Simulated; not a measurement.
# SeCs2Cl6, r2SCAN: a self-consistent calculation at fixed positions

Program: an electronic-structure code (development build), plane waves with its own PAW datasets. The cell is a known structure type with other elements put in, at an estimated volume. It was generated, and needn't be a real material.

## Input

Lengths are in Å, energies in eV and positions fractional. Keys for the starting density, mixing and convergence are left out.

```yaml
crystal:
  lattice:
    - [0.0, 4.991807, 4.991807]
    - [4.991807, 0.0, 4.991807]
    - [4.991807, 4.991807, 0.0]
  atoms:
    - { symbol: Se, position: [0.0, 0.0, 0.0] }
    - { symbol: Cs, position: [0.25, 0.25, 0.25] }
    - { symbol: Cs, position: [0.75, 0.75, 0.75] }
    - { symbol: Cl, position: [0.76, 0.24, 0.24] }
    - { symbol: Cl, position: [0.24, 0.76, 0.24] }
    - { symbol: Cl, position: [0.24, 0.76, 0.76] }
    - { symbol: Cl, position: [0.76, 0.24, 0.76] }
    - { symbol: Cl, position: [0.24, 0.24, 0.76] }
    - { symbol: Cl, position: [0.76, 0.76, 0.24] }
kpoints:
  mp_grid: { grid: [3, 3, 3], shift: [0.0, 0.0, 0.0] }
magnetization:
  spin_polarized: false
scf:
  occupations: { method: fermi_dirac, width: 0.0282 }
  lower_state_search: "off"
hamiltonian:
  pseudopotentials: { kind: paw }
  xc: r2scan
basis:
  ecutwfc: 500
```

## Result

- Free energy: -23363.1621 eV per cell, -2595.9069 eV per atom (its zero depends on the PAW datasets)
- Energy extrapolated to zero smearing: -23363.1621 eV per cell
- Valence electrons: 76
- k-points at the start of the run: 4
- Spin: not polarised

Electrons near each atom are the smooth valence density's integral over a sphere (radii in Å: Se 1.40, Cs 1.40, Cl 1.28). The spheres may overlap, only waves up to 11 Å⁻¹ are summed, and the values aren't ionic charges.

| Atom | Electrons |
|---|---|
| Se 1 | 14.87 |
| Cs 2 | 6.71 |
| Cs 3 | 6.71 |
| Cl 4 | 6.21 |
| Cl 5 | 6.21 |
| Cl 6 | 6.21 |
| Cl 7 | 6.21 |
| Cl 8 | 6.21 |
| Cl 9 | 6.21 |

Long-wave Fourier components of the smooth valence density, as its integral over the cell times exp(-iG·r), in electrons:

| h k l | d, Å | Re | Im |
|---|---|---|---|
| 0 0 1 | 5.764 | 16.1 | 0.00 |
| 0 1 0 | 5.764 | 16.1 | 0.00 |
| 1 0 0 | 5.764 | 16.1 | 0.00 |
| 1 1 1 | 5.764 | 16.1 | 0.00 |
| 0 1 1 | 4.992 | 12.7 | 0.00 |
| 1 0 1 | 4.992 | 12.7 | 0.00 |
| 1 1 0 | 4.992 | 12.7 | 0.00 |
| 1 2 1 | 3.530 | 11.0 | 0.00 |
| 2 1 1 | 3.530 | 11.0 | 0.00 |
| 0 1 -1 | 3.530 | 11.0 | 0.00 |
| 1 0 -1 | 3.530 | 11.0 | 0.00 |
| 1 1 2 | 3.530 | 11.0 | 0.00 |
| 1 -1 0 | 3.530 | 11.0 | 0.00 |
| 0 1 2 | 3.010 | 10.2 | 0.00 |

This state isn't known to be the ground state.
